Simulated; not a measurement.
# Bi4Cu4, HSE06: a self-consistent calculation at fixed positions

Program: an electronic-structure code (development build), plane waves with its own PAW datasets. The cell is strained, with displaced atoms. It was generated, and needn't be a real material.

## Input

Lengths are in Å, energies in eV and positions fractional. Keys for the starting density, mixing and convergence are left out.

```yaml
crystal:
  lattice:
    - [5.293096, 0.041007, -0.014161]
    - [0.033435, 4.163025, 0.011426]
    - [-0.021469, 0.021245, 7.953908]
  atoms:
    - { symbol: Bi, position: [0.199074, 0.503249, 0.207571] }
    - { symbol: Bi, position: [0.749491, 0.469541, 0.824947] }
    - { symbol: Cu, position: [0.239601, 0.009284, 0.419058] }
    - { symbol: Cu, position: [0.74285, 0.047141, 0.573451] }
    - { symbol: Bi, position: [0.240401, 0.01701, 0.736109] }
    - { symbol: Bi, position: [0.727113, 0.935351, 0.253725] }
    - { symbol: Cu, position: [0.023016, 0.469546, 0.546421] }
    - { symbol: Cu, position: [0.468602, 0.460986, 0.457437] }
kpoints:
  mp_grid: { grid: [2, 3, 1], shift: [0, 0, 0] }
magnetization:
  spin_polarized: false
scf:
  occupations: { method: fermi_dirac }
hamiltonian:
  pseudopotentials: { kind: paw }
  xc: hse06
basis:
  ecutwfc: 420
```

## Result

The hybrid ran on the mesh above. Its free energy and density were then corrected to a 4×4×3 mesh, by adding the change that a PBE run showed between the two meshes.

- Free energy: -76096.4630 eV per cell, -9512.0579 eV per atom (its zero depends on the PAW datasets)
- Valence electrons: 136
- k-points at the start of the run: 4
- Spin: not polarised

Electrons near each atom are the smooth valence density's integral over a sphere (radii in Å: Bi 1.40, Cu 1.40). The spheres may overlap, only waves up to 11 Å⁻¹ are summed, and the values aren't ionic charges.

| Atom | Electrons |
|---|---|
| Bi 1 | 12.98 |
| Bi 2 | 12.83 |
| Cu 3 | 18.92 |
| Cu 4 | 18.71 |
| Bi 5 | 12.87 |
| Bi 6 | 12.83 |
| Cu 7 | 18.78 |
| Cu 8 | 18.84 |

Long-wave Fourier components of the smooth valence density, as the integral over the cell of the density times exp(-iG·r), in electrons:

| h k l | d, Å | Re | Im |
|---|---|---|---|
| 0 0 1 | 7.954 | -59.0 | -1.37 |
| 1 0 0 | 5.293 | 3.23 | -5.40 |
| 1 0 -1 | 4.417 | 14.3 | 0.86 |
| 1 0 1 | 4.395 | -13.2 | 15.0 |
| 0 1 0 | 4.163 | -0.69 | -11.7 |
| 0 0 2 | 3.977 | 11.1 | 1.95 |
| 0 1 1 | 3.696 | 2.59 | 11.0 |
| 0 1 -1 | 3.680 | -13.5 | 10.6 |
| 1 1 0 | 3.297 | -3.37 | 3.86 |
| 1 -1 0 | 3.247 | -3.20 | 3.02 |
| 1 0 -2 | 3.188 | -14.0 | 14.5 |
| 1 0 2 | 3.171 | 10.6 | -17.1 |
| 1 1 1 | 3.047 | 15.6 | -5.02 |
| 1 1 -1 | 3.045 | -19.5 | -7.64 |

This state isn't known to be the ground state.
